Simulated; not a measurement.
# BaYb2NiO4, a composed functional: a self-consistent calculation at fixed positions

Program: an electronic-structure code (development build), plane waves with its own PAW datasets. The cell is a crystal's, with a point defect. It was generated, and needn't be a real material.

## Input

Lengths are in Å, energies in eV and positions fractional. Keys for the starting density, mixing and convergence are left out.

```yaml
crystal:
  lattice:
    - [-0.00323, 5.760191, -0.000869]
    - [3.774965, -0.00212, -0.000969]
    - [1.887296, 2.879876, -5.569231]
  atoms:
    - { symbol: Ba, position: [0.506574, 0.508042, 0.004559] }
    - { symbol: Yb, position: [0.204593, 0.713539, 0.594016] }
    - { symbol: Yb, position: [0.802631, 0.305787, 0.397308] }
    - { symbol: Ni, position: [0.995568, 0.992494, 0.997008] }
    - { symbol: O, position: [0.38676, 0.153245, 0.696722] }
    - { symbol: O, position: [0.909763, 0.148124, 0.707427] }
    - { symbol: O, position: [0.606624, 0.861314, 0.297717] }
    - { symbol: O, position: [0.090246, 0.856909, 0.294346] }
kpoints:
  mp_grid: { grid: [4, 5, 3], shift: [0.0, 0.5, 0.0] }
magnetization:
  spin_polarized: false
scf:
  occupations: { method: gaussian, width: 0.1734 }
  lower_state_search: "off"
hamiltonian:
  pseudopotentials: { kind: paw }
  xc: { exchange: { rpw86: 0.25, b88: 0.75 }, correlation: lda }
basis:
  ecutwfc: 420
```

## Result

- Free energy: -42087.5375 eV per cell, -5260.9422 eV per atom (its zero depends on the PAW datasets)
- Energy extrapolated to zero smearing: -42087.4378 eV per cell
- Valence electrons: 100
- k-points at the start of the run: 31
- Spin: not polarised

Electrons near each atom are the smooth valence density's integral over a sphere (radii in Å: Ba 1.40, Yb 1.40, Ni 1.38, O 0.95). The spheres may overlap, only waves up to 11 Å⁻¹ are summed, and the values aren't ionic charges.

| Atom | Electrons |
|---|---|
| Ba 1 | 7.40 |
| Yb 2 | 22.21 |
| Yb 3 | 22.17 |
| Ni 4 | 17.55 |
| O 5 | 5.68 |
| O 6 | 5.69 |
| O 7 | 5.70 |
| O 8 | 5.69 |

Long-wave Fourier components of the smooth valence density, as its integral over the cell times exp(-iG·r), in electrons:

| h k l | d, Å | Re | Im |
|---|---|---|---|
| 0 0 1 | 5.568 | -17.4 | -0.86 |
| 1 0 1 | 5.117 | 23.2 | 1.68 |
| 1 0 0 | 5.116 | 22.8 | 0.26 |
| 0 1 1 | 3.576 | 10.2 | 1.43 |
| 0 1 0 | 3.575 | 12.1 | 1.18 |
| 1 -1 0 | 3.159 | -15.1 | -1.51 |
| 1 1 1 | 3.156 | -14.8 | 2.73 |
| 1 0 2 | 3.121 | -18.7 | 0.59 |
| 1 0 -1 | 3.120 | -17.5 | 1.53 |
| 2 0 1 | 2.880 | 31.0 | -0.41 |
| 0 0 2 | 2.784 | 12.0 | 0.72 |
| 1 -1 -1 | 2.748 | 40.8 | -0.36 |
| 1 -1 1 | 2.747 | 41.2 | 2.19 |
| 1 1 2 | 2.746 | 40.3 | 0.63 |

This state isn't known to be the ground state.
